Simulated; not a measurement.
# S4TiZr, r2SCANh: a self-consistent calculation at fixed positions

Program: an electronic-structure code (development build), plane waves with its own PAW datasets. The cell is a known structure type with other elements put in, then strained and with its atoms displaced. It was generated, and needn't be a real material.

## Input

Lengths are in Å, energies in eV and positions fractional. Keys for the starting density, mixing and convergence are left out.

```yaml
crystal:
  lattice:
    - [5.694317, -0.0048, 0.002245]
    - [-0.002887, 3.424336, 0.001446]
    - [0.002282, 0.002444, 5.787169]
  atoms:
    - { symbol: S, position: [0.249719, 0.042972, 0.340049], spin: 0.0 }
    - { symbol: S, position: [0.689168, 0.990137, 0.694933], spin: 0.0 }
    - { symbol: Ti, position: [0.024894, 0.957801, 0.965424], spin: 1.0 }
    - { symbol: S, position: [0.252246, 0.413272, 0.817892], spin: 0.0 }
    - { symbol: S, position: [0.733581, 0.550175, 0.190219], spin: 0.0 }
    - { symbol: Zr, position: [0.976607, 0.446878, 0.479714], spin: 0.0 }
kpoints:
  mp_grid: { grid: [2, 3, 2], shift: [0, 0, 0] }
magnetization:
  spin_polarized: true
scf:
  occupations: { method: fermi_dirac }
hamiltonian:
  pseudopotentials: { kind: paw }
  xc: r2scanh
basis:
  ecutwfc: 500
```

## Result

The hybrid ran on the mesh above. Its free energy and density were then corrected to a 3×5×3 mesh, by adding the change that an r2SCAN run showed between the two meshes.

- Free energy: -10328.9430 eV per cell, -1721.4905 eV per atom (its zero depends on the PAW datasets)
- Valence electrons: 48
- k-points at the start of the run: 8
- Spin: collinear, with every site's spin moment under 0.01 μB

Electrons near each atom are the smooth valence density's integral over a sphere (radii in Å: S 1.32, Ti 1.40, Zr 1.40). The spheres may overlap, only waves up to 11 Å⁻¹ are summed, and the values aren't ionic charges.

| Atom | Electrons |
|---|---|
| S 1 | 5.55 |
| S 2 | 5.33 |
| Ti 3 | 11.00 |
| S 4 | 5.55 |
| S 5 | 5.51 |
| Zr 6 | 10.48 |

Long-wave Fourier components of the smooth valence density, as its integral over the cell times exp(-iG·r), in electrons:

| h k l | d, Å | Re | Im |
|---|---|---|---|
| 0 0 1 | 5.787 | -0.07 | 1.28 |
| 1 0 0 | 5.694 | 17.0 | -0.47 |
| 1 0 1 | 4.061 | 1.91 | -1.95 |
| 1 0 -1 | 4.057 | 0.21 | -1.64 |
| 0 1 0 | 3.424 | 1.70 | -1.54 |
| 0 1 1 | 2.948 | 8.69 | 6.57 |
| 0 1 -1 | 2.946 | 7.50 | 0.97 |
| 1 -1 0 | 2.937 | 3.13 | -1.95 |
| 1 1 0 | 2.932 | -1.72 | -2.49 |
| 0 0 2 | 2.894 | 5.36 | 5.31 |
| 2 0 0 | 2.847 | 2.86 | -2.68 |
| 1 -1 -1 | 2.619 | 17.3 | -4.06 |
| 1 -1 1 | 2.619 | 5.00 | -1.97 |
| 1 1 1 | 2.617 | 3.27 | 4.51 |

This state isn't known to be the ground state. A hybrid can settle in a wrong state on a partly filled d or f shell, so these values are doubtful.
